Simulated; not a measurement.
# N2SiF6, r2SCAN: a self-consistent calculation at fixed positions

Program: an electronic-structure code (development build), plane waves with its own PAW datasets. The cell is strained, with displaced atoms. It was generated, and needn't be a real material.

## Input

Lengths are in Å, energies in eV and positions fractional. Keys for the starting density, mixing and convergence are left out.

```yaml
crystal:
  lattice:
    - [3.059748, 5.225421, -0.015992]
    - [-2.918388, 5.143807, 0.008468]
    - [-0.020281, -0.003602, 4.777096]
  atoms:
    - { symbol: "N", position: [0.309794, 0.34882, 0.31597] }
    - { symbol: "N", position: [0.653874, 0.693021, 0.661245] }
    - { symbol: Si, position: [0.021718, 0.997546, 0.030873] }
    - { symbol: F, position: [0.149844, 0.7393, 0.819679] }
    - { symbol: F, position: [0.17396, 0.107557, 0.80361] }
    - { symbol: F, position: [0.730568, 0.11153, 0.822463] }
    - { symbol: F, position: [0.857269, 0.259513, 0.189115] }
    - { symbol: F, position: [0.300596, 0.854433, 0.195968] }
    - { symbol: F, position: [0.822492, 0.875124, 0.182675] }
kpoints:
  mp_grid: { grid: [4, 4, 4], shift: [0.5, 0.5, 0.0] }
magnetization:
  spin_polarized: false
scf:
  occupations: { method: fermi_dirac }
  lower_state_search: "off"
hamiltonian:
  pseudopotentials: { kind: paw }
  xc: r2scan
basis:
  ecutwfc: 500
```

## Result

- Free energy: -6249.0106 eV per cell, -694.3345 eV per atom (its zero depends on the PAW datasets)
- Energy extrapolated to zero smearing: -6248.6500 eV per cell
- Valence electrons: 56
- k-points at the start of the run: 32
- Spin: not polarised

Electrons near each atom are the smooth valence density's integral over a sphere (radii in Å: N 1.02, Si 1.40, F 0.96). The spheres may overlap, only waves up to 11 Å⁻¹ are summed, and the values aren't ionic charges.

| Atom | Electrons |
|---|---|
| N 1 | 3.81 |
| N 2 | 3.79 |
| Si 3 | 7.74 |
| F 4 | 6.76 |
| F 5 | 6.69 |
| F 6 | 6.62 |
| F 7 | 6.84 |
| F 8 | 6.76 |
| F 9 | 6.62 |

Long-wave Fourier components of the smooth valence density, as its integral over the cell times exp(-iG·r), in electrons:

| h k l | d, Å | Re | Im |
|---|---|---|---|
| 1 0 0 | 5.240 | 9.30 | -0.62 |
| 1 1 0 | 5.183 | 11.3 | -0.56 |
| 0 1 0 | 5.117 | 16.1 | 1.99 |
| 0 0 1 | 4.777 | 13.1 | -0.86 |
| 1 0 -1 | 3.544 | 3.91 | 0.13 |
| 1 0 1 | 3.516 | 9.15 | 0.75 |
| 1 1 -1 | 3.515 | 8.54 | 0.95 |
| 1 1 1 | 3.510 | 7.00 | 1.42 |
| 0 1 1 | 3.503 | 7.67 | 1.83 |
| 0 1 -1 | 3.481 | 9.41 | -1.57 |
| 2 1 0 | 3.027 | -3.41 | -0.05 |
| 1 -1 0 | 2.988 | -1.61 | 2.98 |
| 1 2 0 | 2.957 | 0.49 | -0.75 |
| 2 0 0 | 2.620 | -19.9 | 0.97 |

This state isn't known to be the ground state.
